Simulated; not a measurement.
# Te2Cu3O6Br2, r2SCAN: a self-consistent calculation at fixed positions

Program: an electronic-structure code (development build), plane waves with its own PAW datasets. The cell matches entry 1535050 of the Crystallography Open Database, at 1.046 times its volume per atom.

## Input

Lengths are in Å, energies in eV and positions fractional. Keys for the starting density, mixing and convergence are left out.

```yaml
crystal:
  lattice:
    - [-8.3248102, 0.0, 0.0]
    - [-1.41375275, -3.18686758, 4.5140717]
    - [-1.41375275, 3.18686758, 4.5140717]
  atoms:
    - { symbol: Te, position: [0.76057, 0.66206, 0.66206] }
    - { symbol: Te, position: [0.23943, 0.33794, 0.33794] }
    - { symbol: Cu, position: [0.64117, 0.08294, 0.08294] }
    - { symbol: Cu, position: [0.35883, 0.91706, 0.91706] }
    - { symbol: O, position: [0.6325, 0.3858, 0.779] }
    - { symbol: O, position: [0.3675, 0.221, 0.6142] }
    - { symbol: O, position: [0.3675, 0.6142, 0.221] }
    - { symbol: O, position: [0.6325, 0.779, 0.3858] }
    - { symbol: Cu, position: [0.5, 0.5, 0.5] }
    - { symbol: O, position: [0.3717, 0.1405, 0.1405] }
    - { symbol: O, position: [0.6283, 0.8595, 0.8595] }
    - { symbol: Br, position: [0.86042, 0.21243, 0.21243] }
    - { symbol: Br, position: [0.13958, 0.78757, 0.78757] }
kpoints:
  mp_grid: { grid: [3, 4, 4], shift: [0.5, 0.0, 0.0] }
magnetization:
  spin_polarized: false
scf:
  occupations: { method: fermi_dirac }
  lower_state_search: "off"
hamiltonian:
  pseudopotentials: { kind: paw }
  xc: r2scan
basis:
  ecutwfc: 500
```

## Result

- Free energy: -42875.2438 eV per cell, -3298.0957 eV per atom (its zero depends on the PAW datasets)
- Energy extrapolated to zero smearing: -42875.1653 eV per cell
- Valence electrons: 139
- k-points at the start of the run: 17
- Spin: not polarised

Electrons near each atom are the smooth valence density's integral over a sphere (radii in Å: Te 1.40, Cu 1.40, O 0.95, Br 1.40). The spheres may overlap, only waves up to 11 Å⁻¹ are summed, and the values aren't ionic charges.

| Atom | Electrons |
|---|---|
| Te 1 | 14.52 |
| Te 2 | 14.52 |
| Cu 3 | 18.68 |
| Cu 4 | 18.68 |
| O 5 | 5.73 |
| O 6 | 5.73 |
| O 7 | 5.73 |
| O 8 | 5.73 |
| Cu 9 | 18.80 |
| O 10 | 5.73 |
| O 11 | 5.73 |
| Br 12 | 6.05 |
| Br 13 | 6.05 |

Long-wave Fourier components of the smooth valence density, as its integral over the cell times exp(-iG·r), in electrons:

| h k l | d, Å | Re | Im |
|---|---|---|---|
| 1 0 0 | 7.944 | -54.7 | 0.00 |
| 0 0 1 | 5.207 | 2.41 | 0.00 |
| 0 1 0 | 5.207 | 2.41 | 0.00 |
| 1 0 1 | 4.746 | -10.6 | 0.00 |
| 1 1 0 | 4.746 | -10.6 | 0.00 |
| 1 1 1 | 4.552 | 13.7 | 0.00 |
| 0 1 1 | 4.514 | 22.7 | 0.00 |
| 1 0 -1 | 4.047 | 6.90 | 0.00 |
| 1 -1 0 | 4.047 | 6.90 | 0.00 |
| 2 0 0 | 3.972 | -16.5 | 0.00 |
| 2 1 1 | 3.555 | -5.44 | 0.00 |
| 1 -1 -1 | 3.501 | -81.9 | 0.00 |
| 2 0 1 | 3.459 | -9.85 | 0.00 |
| 2 1 0 | 3.459 | -9.85 | 0.00 |

This state isn't known to be the ground state.
